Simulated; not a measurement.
# Al4TbYbIn5Co, a composed functional +U: a self-consistent calculation at fixed positions

Program: an electronic-structure code (development build), plane waves with its own PAW datasets. The cell is a stack of two films. It was generated, and needn't be a real material.

## Input

Lengths are in Å, energies in eV and positions fractional. Keys for the starting density, mixing and convergence are left out.

```yaml
crystal:
  lattice:
    - [4.430052, 0.09852, 0.005132]
    - [0.09852, 4.671993, 0.072951]
    - [0.015794, 0.224526, 14.003143]
  atoms:
    - { symbol: Al, position: [0.935827, 0.455952, 0.048353] }
    - { symbol: Al, position: [0.381305, 0.934701, 0.069498] }
    - { symbol: Al, position: [0.837806, 0.989807, 0.332201] }
    - { symbol: Al, position: [0.917872, 0.95088, 0.150506] }
    - { symbol: Tb, position: [0.391988, 0.486671, 0.212739] }
    - { symbol: Yb, position: [0.817848, 0.908936, 0.858808] }
    - { symbol: In, position: [0.357378, 0.343689, 0.878839] }
    - { symbol: In, position: [0.364231, 0.948166, 0.472052] }
    - { symbol: In, position: [0.858882, 0.329759, 0.472476] }
    - { symbol: In, position: [0.345206, 0.884073, 0.690093] }
    - { symbol: In, position: [0.788645, 0.437527, 0.689447] }
    - { symbol: Co, position: [0.789015, 0.855514, 0.585083] }
kpoints:
  mp_grid: { grid: [4, 4, 2], shift: [0.0, 0.0, 0.0] }
magnetization:
  spin_polarized: false
scf:
  occupations: { method: fermi_dirac }
hamiltonian:
  pseudopotentials: { kind: paw }
  xc: { exchange: b88, correlation: pbe }
  hubbard:
    projectors: all-electron-ortho-atomic
    sites:
      - { species: Co, l: d, u_eff: 4.18 }
      - { species: Tb, l: f, u_eff: 4.07 }
basis:
  ecutwfc: 420
```

## Result

- Free energy: -59172.5579 eV per cell, -4931.0465 eV per atom (its zero depends on the PAW datasets)
- Energy extrapolated to zero smearing: -59172.3777 eV per cell
- Valence electrons: 137
- k-points at the start of the run: 20
- Spin: not polarised

Electrons near each atom are the smooth valence density's integral over a sphere (radii in Å: Al 1.40, Tb 1.40, Yb 1.40, In 1.40, Co 1.39). The spheres may overlap, only waves up to 11 Å⁻¹ are summed, and the values aren't ionic charges.

| Atom | Electrons |
|---|---|
| Al 1 | 1.91 |
| Al 2 | 2.11 |
| Al 3 | 1.97 |
| Al 4 | 2.26 |
| Tb 5 | 16.77 |
| Yb 6 | 22.04 |
| In 7 | 11.47 |
| In 8 | 11.55 |
| In 9 | 11.53 |
| In 10 | 11.55 |
| In 11 | 11.54 |
| Co 12 | 16.82 |

Eigenvalues of the Hubbard occupation matrices (for one spin):

- Tb 5 4f: 0.01 0.01 0.22 1.00 1.00 1.00 1.00
- Co 12 3d: 0.75 0.77 0.81 0.89 0.91

Long-wave Fourier components of the smooth valence density, as its integral over the cell times exp(-iG·r), in electrons:

| h k l | d, Å | Re | Im |
|---|---|---|---|
| 0 0 1 | 13.998 | -14.9 | 29.8 |
| 0 0 2 | 6.999 | -4.94 | 0.11 |
| 0 1 0 | 4.667 | 11.4 | 11.0 |
| 0 0 3 | 4.666 | -31.4 | 21.5 |
| 0 1 1 | 4.470 | -21.3 | 18.2 |
| 1 0 0 | 4.427 | -7.02 | 18.5 |
| 0 1 -1 | 4.386 | 4.08 | -27.6 |
| 1 0 1 | 4.223 | -27.3 | 0.41 |
| 1 0 -1 | 4.219 | 21.4 | -20.2 |
| 0 1 2 | 3.941 | 28.1 | 8.38 |
| 0 1 -2 | 3.828 | 5.79 | -13.9 |
| 1 0 2 | 3.744 | 9.74 | 13.9 |
| 1 0 -2 | 3.739 | 11.7 | 3.78 |
| 0 0 4 | 3.499 | -11.7 | 18.7 |

This state isn't known to be the ground state.
